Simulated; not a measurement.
# MgAu4Sn, PBE: a self-consistent calculation at fixed positions

Program: an electronic-structure code (development build), plane waves with its own PAW datasets. The system is an isolated atom, molecule or cluster in a periodic box.

## Input

Lengths are in Å, energies in eV and positions fractional. Keys for the starting density, mixing and convergence are left out.

```yaml
crystal:
  lattice:
    - [12.82401, 0.0, 0.0]
    - [0.0, 13.664888, 0.0]
    - [0.0, 0.0, 12.993123]
  atoms:
    - { symbol: Mg, position: [0.539028644, 0.529570197, 0.517320246] }
    - { symbol: Au, position: [0.589129314, 0.446231001, 0.334212369] }
    - { symbol: Au, position: [0.338619691, 0.578321603, 0.51928441] }
    - { symbol: Au, position: [0.661380309, 0.682217491, 0.553863485] }
    - { symbol: Au, position: [0.572202612, 0.393082557, 0.665787631] }
    - { symbol: Sn, position: [0.619103461, 0.317782509, 0.480060888] }
kpoints:
  mp_grid: { grid: [1, 1, 1], shift: [0.0, 0.0, 0.0] }
magnetization:
  spin_polarized: false
scf:
  occupations: { method: fermi_dirac }
  lower_state_search: "off"
hamiltonian:
  pseudopotentials: { kind: paw }
  xc: pbe
basis:
  ecutwfc: 420
```

## Result

- Free energy: -60539.6646 eV per cell, -10089.9441 eV per atom (its zero depends on the PAW datasets)
- Energy extrapolated to zero smearing: -60539.6290 eV per cell
- Valence electrons: 100
- k-points at the start of the run: 1
- Spin: not polarised

Electrons near each atom are the smooth valence density's integral over a sphere (radii in Å: Mg 1.40, Au 1.40, Sn 1.40). The spheres may overlap, only waves up to 11 Å⁻¹ are summed, and the values aren't ionic charges.

| Atom | Electrons |
|---|---|
| Mg 1 | 8.92 |
| Au 2 | 17.75 |
| Au 3 | 17.69 |
| Au 4 | 17.70 |
| Au 5 | 17.73 |
| Sn 6 | 12.09 |

Long-wave Fourier components of the smooth valence density, as its integral over the cell times exp(-iG·r), in electrons:

| h k l | d, Å | Re | Im |
|---|---|---|---|
| 0 1 0 | 13.665 | -71.2 | -2.13 |
| 0 0 1 | 12.993 | -77.6 | 7.84 |
| 1 0 0 | 12.824 | -70.9 | 29.2 |
| 0 1 1 | 9.416 | 49.6 | -7.81 |
| 0 1 -1 | 9.416 | 56.9 | -3.21 |
| 1 1 0 | 9.351 | 61.1 | -5.12 |
| 1 -1 0 | 9.351 | 43.4 | -22.5 |
| 1 0 1 | 9.127 | 51.8 | -23.9 |
| 1 0 -1 | 9.127 | 53.8 | -14.0 |
| 1 1 1 | 7.590 | -44.6 | 2.35 |
| 1 1 -1 | 7.590 | -41.2 | 6.15 |
| 1 -1 1 | 7.590 | -34.7 | 12.1 |
| 1 -1 -1 | 7.590 | -29.8 | 3.00 |
| 0 2 0 | 6.832 | 15.9 | 5.89 |

This state isn't known to be the ground state.
